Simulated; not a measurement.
# Ge2Ca2Mn2Y, PBEsol: a self-consistent calculation at fixed positions

Program: an electronic-structure code (development build), plane waves with its own PAW datasets. The cell is a crystal's, with a point defect. It was generated, and needn't be a real material.

## Input

Lengths are in Å, energies in eV and positions fractional. Keys for the starting density, mixing and convergence are left out.

```yaml
crystal:
  lattice:
    - [4.579198, 0.034579, 0.078511]
    - [0.034579, 4.601207, -0.005764]
    - [0.133359, -0.009791, 7.855816]
  atoms:
    - { symbol: Ge, position: [0.057983, 0.494592, 0.724153] }
    - { symbol: Ge, position: [0.46347, 0.014827, 0.258202] }
    - { symbol: Ca, position: [0.950944, 0.45686, 0.170947] }
    - { symbol: Ca, position: [0.491159, 0.970494, 0.837179] }
    - { symbol: Mn, position: [0.995993, 0.003249, 0.983849] }
    - { symbol: Mn, position: [0.4853, 0.501114, 0.020262] }
    - { symbol: "Y", position: [0.950693, 0.914792, 0.517417] }
kpoints:
  mp_grid: { grid: [4, 4, 3], shift: [0.0, 0.0, 0.5] }
magnetization:
  spin_polarized: false
scf:
  occupations: { method: cold, width: 0.0997 }
  lower_state_search: "off"
hamiltonian:
  pseudopotentials: { kind: paw }
  xc: pbesol
basis:
  ecutwfc: 420
```

## Result

- Free energy: -23621.3315 eV per cell, -3374.4759 eV per atom (its zero depends on the PAW datasets)
- Energy extrapolated to zero smearing: -23621.3285 eV per cell
- Valence electrons: 89
- k-points at the start of the run: 26
- Spin: not polarised

Electrons near each atom are the smooth valence density's integral over a sphere (radii in Å: Ge 1.40, Ca 1.40, Mn 1.40, Y 1.40). The spheres may overlap, only waves up to 11 Å⁻¹ are summed, and the values aren't ionic charges.

| Atom | Electrons |
|---|---|
| Ge 1 | 12.80 |
| Ge 2 | 12.71 |
| Ca 3 | 8.80 |
| Ca 4 | 8.81 |
| Mn 5 | 14.29 |
| Mn 6 | 14.29 |
| Y 7 | 8.92 |

Long-wave Fourier components of the smooth valence density, as its integral over the cell times exp(-iG·r), in electrons:

| h k l | d, Å | Re | Im |
|---|---|---|---|
| 0 0 1 | 7.852 | 24.8 | 0.32 |
| 0 1 0 | 4.601 | 6.58 | 1.59 |
| 1 0 0 | 4.577 | 6.45 | -3.57 |
| 1 0 1 | 4.014 | -4.82 | 11.7 |
| 0 1 -1 | 3.975 | -0.38 | 3.30 |
| 0 1 1 | 3.965 | -7.90 | -10.8 |
| 0 0 2 | 3.926 | 1.57 | -4.15 |
| 1 0 -1 | 3.897 | -10.9 | -14.1 |
| 1 1 0 | 3.270 | -4.75 | 2.46 |
| 1 -1 0 | 3.220 | -3.44 | 1.54 |
| 1 1 1 | 3.043 | 7.72 | -5.57 |
| 1 0 2 | 3.031 | 6.35 | -4.44 |
| 1 -1 1 | 3.007 | 4.57 | 3.34 |
| 1 1 -1 | 2.995 | 20.3 | -5.73 |

This state isn't known to be the ground state.
